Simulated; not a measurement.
# SiO5, a composed functional: a self-consistent calculation at fixed positions

Program: an electronic-structure code (development build), plane waves with its own PAW datasets. The system is an isolated atom, molecule or cluster in a periodic box.

## Input

Lengths are in Å, energies in eV and positions fractional. Keys for the starting density, mixing and convergence are left out.

```yaml
crystal:
  lattice:
    - [12.857725, 0.0, 0.0]
    - [0.0, 12.152692, 0.0]
    - [0.0, 0.0, 12.642952]
  atoms:
    - { symbol: Si, position: [0.497458912, 0.471454591, 0.49661576] }
    - { symbol: O, position: [0.469996416, 0.421332927, 0.404994737] }
    - { symbol: O, position: [0.535297765, 0.578667073, 0.487787065] }
    - { symbol: O, position: [0.505491382, 0.424539872, 0.595005263] }
    - { symbol: O, position: [0.601770201, 0.433072812, 0.480649918] }
    - { symbol: O, position: [0.398229799, 0.511631341, 0.518096951] }
kpoints:
  mp_grid: { grid: [1, 1, 1], shift: [0.0, 0.0, 0.0] }
magnetization:
  spin_polarized: false
scf:
  occupations: { method: fermi_dirac }
  lower_state_search: "off"
hamiltonian:
  pseudopotentials: { kind: paw }
  xc:
    exchange: { pbe: { weight: 1.0, kappa: 1.05, mu: 0.1414 } }
    correlation: pbesol
basis:
  ecutwfc: 420
```

## Result

- Free energy: -3415.3671 eV per cell, -569.2279 eV per atom (its zero depends on the PAW datasets)
- Energy extrapolated to zero smearing: -3415.1919 eV per cell
- Valence electrons: 34
- k-points at the start of the run: 1
- Spin: not polarised

Electrons near each atom are the smooth valence density's integral over a sphere (radii in Å: Si 1.40, O 0.95). The spheres may overlap, only waves up to 11 Å⁻¹ are summed, and the values aren't ionic charges.

| Atom | Electrons |
|---|---|
| Si 1 | 14.86 |
| O 2 | 5.73 |
| O 3 | 5.67 |
| O 4 | 5.72 |
| O 5 | 5.61 |
| O 6 | 5.68 |

Long-wave Fourier components of the smooth valence density, as its integral over the cell times exp(-iG·r), in electrons:

| h k l | d, Å | Re | Im |
|---|---|---|---|
| 1 0 0 | 12.858 | -30.6 | 0.32 |
| 0 0 1 | 12.643 | -31.0 | -0.58 |
| 0 1 0 | 12.153 | -30.4 | -5.30 |
| 1 0 1 | 9.015 | 27.9 | 0.02 |
| 1 0 -1 | 9.015 | 27.5 | -0.96 |
| 1 1 0 | 8.832 | 27.9 | 4.84 |
| 1 -1 0 | 8.832 | 26.6 | -4.78 |
| 0 1 1 | 8.761 | 27.5 | 4.61 |
| 0 1 -1 | 8.761 | 27.9 | 3.78 |
| 1 1 1 | 7.240 | -25.5 | -3.74 |
| 1 1 -1 | 7.240 | -25.3 | -3.55 |
| 1 -1 1 | 7.240 | -24.4 | 3.25 |
| 1 -1 -1 | 7.240 | -23.7 | 4.46 |
| 2 0 0 | 6.429 | 22.0 | -0.61 |

This state isn't known to be the ground state.
